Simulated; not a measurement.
# Na4Ag2As2, PBE: a self-consistent calculation at fixed positions

Program: an electronic-structure code (development build), plane waves with its own PAW datasets. The cell is strained, with displaced atoms. It was generated, and needn't be a real material.

## Input

Lengths are in Å, energies in eV and positions fractional. Keys for the starting density, mixing and convergence are left out.

```yaml
crystal:
  lattice:
    - [4.279748, 3.657013, 0.016904]
    - [4.338841, -3.727587, -0.073239]
    - [0.035826, -0.068465, -5.30386]
  atoms:
    - { symbol: Na, position: [0.657905, 0.933098, 0.7217] }
    - { symbol: Na, position: [0.309682, 0.071372, 0.23609] }
    - { symbol: Na, position: [0.965356, 0.672538, 0.269819] }
    - { symbol: Na, position: [0.058127, 0.311164, 0.795075] }
    - { symbol: Ag, position: [0.478376, 0.515298, 0.04335] }
    - { symbol: Ag, position: [0.484576, 0.498184, 0.49601] }
    - { symbol: As, position: [0.240706, 0.793963, 0.760081] }
    - { symbol: As, position: [0.798987, 0.218304, 0.27277] }
kpoints:
  mp_grid: { grid: [3, 3, 4], shift: [0.0, 0.0, 0.0] }
magnetization:
  spin_polarized: false
scf:
  occupations: { method: fermi_dirac }
  lower_state_search: "off"
hamiltonian:
  pseudopotentials: { kind: paw }
  xc: pbe
basis:
  ecutwfc: 420
```

## Result

- Free energy: -30841.0091 eV per cell, -3855.1261 eV per atom (its zero depends on the PAW datasets)
- Energy extrapolated to zero smearing: -30841.0047 eV per cell
- Valence electrons: 104
- k-points at the start of the run: 19
- Spin: not polarised

Electrons near each atom are the smooth valence density's integral over a sphere (radii in Å: Na 1.40, Ag 1.40, As 1.40). The spheres may overlap, only waves up to 11 Å⁻¹ are summed, and the values aren't ionic charges.

| Atom | Electrons |
|---|---|
| Na 1 | 8.37 |
| Na 2 | 8.33 |
| Na 3 | 8.31 |
| Na 4 | 8.31 |
| Ag 5 | 18.35 |
| Ag 6 | 18.32 |
| As 7 | 14.22 |
| As 8 | 14.12 |

Long-wave Fourier components of the smooth valence density, as the integral over the cell of the density times exp(-iG·r), in electrons:

| h k l | d, Å | Re | Im |
|---|---|---|---|
| 0 1 0 | 5.651 | -19.4 | 0.61 |
| 1 0 0 | 5.563 | -20.4 | -6.33 |
| 0 0 1 | 5.302 | -1.13 | -5.09 |
| 1 1 0 | 4.309 | 33.0 | -2.50 |
| 0 1 1 | 3.921 | -16.0 | 6.43 |
| 1 0 -1 | 3.858 | -11.8 | -5.08 |
| 1 0 1 | 3.818 | 14.9 | -5.71 |
| 0 1 -1 | 3.814 | 14.8 | -5.58 |
| 1 -1 0 | 3.691 | 4.68 | 6.57 |
| 1 1 1 | 3.365 | 1.64 | -8.92 |
| 1 1 -1 | 3.323 | -4.54 | 0.74 |
| 1 -1 -1 | 3.065 | 17.2 | 6.09 |
| 1 -1 1 | 2.994 | -16.4 | -2.58 |
| 0 2 0 | 2.825 | 6.89 | -1.78 |

This state isn't known to be the ground state.
